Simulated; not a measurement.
# Si2Rh2Lu, PBEsol +U: a self-consistent calculation at fixed positions

Program: an electronic-structure code (development build), plane waves with its own PAW datasets. The cell is a known structure type with other elements put in, then strained and with its atoms displaced. It was generated, and needn't be a real material.

## Input

Lengths are in Å, energies in eV and positions fractional. Keys for the starting density, mixing and convergence are left out.

```yaml
crystal:
  lattice:
    - [-0.005757, 3.9165, 0.020359]
    - [4.044575, -0.005757, 0.053473]
    - [1.954399, 1.93062, -4.849779]
  atoms:
    - { symbol: Si, position: [0.424961, 0.413162, 0.236882] }
    - { symbol: Si, position: [0.63058, 0.592958, 0.801935] }
    - { symbol: Rh, position: [0.793438, 0.257791, 0.446651] }
    - { symbol: Rh, position: [0.244752, 0.77808, 0.548664] }
    - { symbol: Lu, position: [0.991702, 0.995985, 0.985217] }
kpoints:
  mp_grid: { grid: [5, 5, 4], shift: [0.0, 0.5, 0.0] }
magnetization:
  spin_polarized: false
scf:
  occupations: { method: cold, width: 0.052 }
  lower_state_search: "off"
hamiltonian:
  pseudopotentials: { kind: paw }
  xc: pbesol
  hubbard:
    projectors: all-electron-ortho-atomic
    sites: [{ species: Rh, l: d, u_eff: 1.2 }]
basis:
  ecutwfc: 420
```

## Result

- Free energy: -28534.3042 eV per cell, -5706.8608 eV per atom (its zero depends on the PAW datasets)
- Energy extrapolated to zero smearing: -28534.3039 eV per cell
- Valence electrons: 67
- k-points at the start of the run: 51
- Spin: not polarised

Electrons near each atom are the smooth valence density's integral over a sphere (radii in Å: Si 1.40, Rh 1.40, Lu 1.40). The spheres may overlap, only waves up to 11 Å⁻¹ are summed, and the values aren't ionic charges.

| Atom | Electrons |
|---|---|
| Si 1 | 4.37 |
| Si 2 | 4.03 |
| Rh 3 | 16.71 |
| Rh 4 | 16.66 |
| Lu 5 | 22.97 |

Eigenvalues of the Hubbard occupation matrices (for one spin):

- Rh 3 4d: 0.79 0.84 0.85 0.86 0.90
- Rh 4 4d: 0.80 0.81 0.85 0.86 0.90

Long-wave Fourier components of the smooth valence density, as its integral over the cell times exp(-iG·r), in electrons:

| h k l | d, Å | Re | Im |
|---|---|---|---|
| 0 0 1 | 4.885 | -4.74 | 1.44 |
| 0 1 0 | 3.772 | 17.8 | 0.38 |
| 0 1 1 | 3.702 | 7.21 | 3.55 |
| 1 0 0 | 3.648 | 20.1 | 1.06 |
| 1 0 1 | 3.622 | 20.5 | 3.08 |
| 1 -1 0 | 2.817 | -1.54 | 0.26 |
| 1 1 1 | 2.809 | -1.33 | 6.49 |
| 0 1 -1 | 2.570 | 20.6 | -1.62 |
| 1 0 -1 | 2.517 | 7.44 | 0.46 |
| 0 1 2 | 2.504 | 27.1 | 2.07 |
| 1 0 2 | 2.491 | 6.72 | 4.15 |
| 1 1 0 | 2.463 | 32.5 | -2.94 |
| 1 -1 1 | 2.453 | 32.6 | 1.86 |
| 0 0 2 | 2.443 | 27.7 | 3.40 |

This state isn't known to be the ground state.
